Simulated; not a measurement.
# SrAs4Rh6, a composed functional: a self-consistent calculation at fixed positions

Program: an electronic-structure code (development build), plane waves with its own PAW datasets. The cell is strained, with displaced atoms. It was generated, and needn't be a real material.

## Input

Lengths are in Å, energies in eV and positions fractional. Keys for the starting density, mixing and convergence are left out.

```yaml
crystal:
  lattice:
    - [7.072605, 0.005157, 0.010361]
    - [-3.531836, 6.149353, -0.001834]
    - [0.005491, 0.002048, 3.674703]
  atoms:
    - { symbol: Sr, position: [0.011196, 0.998337, 0.984085] }
    - { symbol: As, position: [0.799789, 0.186091, 0.498824] }
    - { symbol: As, position: [0.377206, 0.197468, 0.48221] }
    - { symbol: As, position: [0.786815, 0.606689, 0.538852] }
    - { symbol: Rh, position: [0.564537, 0.485385, 0.009009] }
    - { symbol: Rh, position: [0.911982, 0.455488, 0.019143] }
    - { symbol: Rh, position: [0.523641, 0.071051, 0.02906] }
    - { symbol: As, position: [0.341975, 0.669972, 0.981249] }
    - { symbol: Rh, position: [0.188986, 0.788768, 0.523398] }
    - { symbol: Rh, position: [0.590015, 0.781695, 0.476653] }
    - { symbol: Rh, position: [0.216007, 0.403396, 0.485603] }
kpoints:
  mp_grid: { grid: [3, 3, 5], shift: [0.0, 0.5, 0.0] }
magnetization:
  spin_polarized: false
scf:
  occupations: { method: fermi_dirac, width: 0.0161 }
  lower_state_search: "off"
hamiltonian:
  pseudopotentials: { kind: paw }
  xc: { exchange: r2scan, correlation: pbesol }
basis:
  ecutwfc: 500
```

## Result

- Free energy: -61586.9800 eV per cell, -5598.8164 eV per atom (its zero depends on the PAW datasets)
- Energy extrapolated to zero smearing: -61586.9770 eV per cell
- Valence electrons: 172
- k-points at the start of the run: 23
- Spin: not polarised

Electrons near each atom are the smooth valence density's integral over a sphere (radii in Å: Sr 1.40, As 1.40, Rh 1.40). The spheres may overlap, only waves up to 11 Å⁻¹ are summed, and the values aren't ionic charges.

| Atom | Electrons |
|---|---|
| Sr 1 | 8.29 |
| As 2 | 14.58 |
| As 3 | 14.78 |
| As 4 | 15.07 |
| Rh 5 | 16.94 |
| Rh 6 | 16.63 |
| Rh 7 | 16.65 |
| As 8 | 14.93 |
| Rh 9 | 16.62 |
| Rh 10 | 16.84 |
| Rh 11 | 16.73 |

Long-wave Fourier components of the smooth valence density, as its integral over the cell times exp(-iG·r), in electrons:

| h k l | d, Å | Re | Im |
|---|---|---|---|
| 0 1 0 | 6.152 | -21.0 | 3.91 |
| 1 0 0 | 6.136 | -21.5 | 0.11 |
| 1 -1 0 | 6.128 | -13.7 | -0.83 |
| 0 0 1 | 3.675 | -16.6 | -2.28 |
| 1 1 0 | 3.550 | -2.94 | -6.81 |
| 1 -2 0 | 3.546 | -6.75 | -1.69 |
| 2 -1 0 | 3.536 | -4.37 | -1.94 |
| 1 0 1 | 3.157 | -7.23 | 10.2 |
| 0 1 1 | 3.156 | -13.0 | -3.49 |
| 1 -1 1 | 3.154 | -9.16 | -4.50 |
| 0 1 -1 | 3.153 | -1.56 | -0.53 |
| 1 -1 -1 | 3.149 | -14.0 | -6.37 |
| 1 0 -1 | 3.148 | -8.36 | 1.25 |
| 0 2 0 | 3.076 | -2.62 | -13.1 |

This state isn't known to be the ground state.
